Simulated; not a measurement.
# Se2Yb2, r2SCAN +U: a self-consistent calculation at fixed positions

Program: an electronic-structure code (development build), plane waves with its own PAW datasets. The cell matches entry 1527370 of the Crystallography Open Database, at 1.024 times its volume per atom.

## Input

Lengths are in Å, energies in eV and positions fractional. Keys for the starting density, mixing and convergence are left out.

```yaml
crystal:
  lattice:
    - [2.85206127, 2.85206127, 5.70412255]
    - [5.70412255, 2.85206127, 2.85206127]
    - [2.85206127, 5.70412255, 2.85206127]
  atoms:
    - { symbol: Se, position: [0.25, 0.25, 0.25] }
    - { symbol: Se, position: [0.75, 0.75, 0.75] }
    - { symbol: Yb, position: [0.0, 0.0, 0.0] }
    - { symbol: Yb, position: [0.5, 0.5, 0.5] }
kpoints:
  mp_grid: { grid: [5, 5, 5], shift: [0.0, 0.0, 0.0] }
magnetization:
  spin_polarized: false
scf:
  occupations: { method: fermi_dirac }
hamiltonian:
  pseudopotentials: { kind: paw }
  xc: r2scan
  hubbard:
    projectors: all-electron-ortho-atomic
    sites: [{ species: Yb, l: f, u: 7.1, j: 0.99 }]
basis:
  ecutwfc: 500
```

## Result

- Free energy: -38576.1481 eV per cell, -9644.0370 eV per atom (its zero depends on the PAW datasets)
- Energy extrapolated to zero smearing: -38576.1473 eV per cell
- Valence electrons: 80
- k-points at the start of the run: 19
- Spin: not polarised

Electrons near each atom are the smooth valence density's integral over a sphere (radii in Å: Se 1.40, Yb 1.40). The spheres may overlap, only waves up to 11 Å⁻¹ are summed, and the values aren't ionic charges.

| Atom | Electrons |
|---|---|
| Se 1 | 15.28 |
| Se 2 | 15.28 |
| Yb 3 | 22.13 |
| Yb 4 | 22.13 |

Eigenvalues of the Hubbard occupation matrices (for one spin):

- Yb 3 4f: 0.99 0.99 0.99 1.00 1.00 1.00 1.00
- Yb 4 4f: 0.99 0.99 0.99 1.00 1.00 1.00 1.00

Long-wave Fourier components of the smooth valence density, as its integral over the cell times exp(-iG·r), in electrons:

| h k l | d, Å | Re | Im |
|---|---|---|---|
| 0 1 1 | 3.293 | 11.6 | 0.00 |
| 1 0 1 | 3.293 | 11.6 | 0.00 |
| 1 1 0 | 3.293 | 11.6 | 0.00 |
| 2 2 2 | 3.293 | 11.6 | 0.00 |
| 1 1 2 | 2.852 | 53.4 | 0.00 |
| 2 1 1 | 2.852 | 53.4 | 0.00 |
| 1 2 1 | 2.852 | 53.4 | 0.00 |
| 1 0 -1 | 2.017 | 39.9 | 0.00 |
| 0 1 -1 | 2.017 | 39.9 | 0.00 |
| 1 -1 0 | 2.017 | 39.9 | 0.00 |
| 3 2 3 | 2.017 | 39.9 | 0.00 |
| 3 3 2 | 2.017 | 39.9 | 0.00 |
| 2 3 3 | 2.017 | 39.9 | 0.00 |
| 0 0 2 | 1.720 | 6.91 | 0.00 |

This state isn't known to be the ground state.
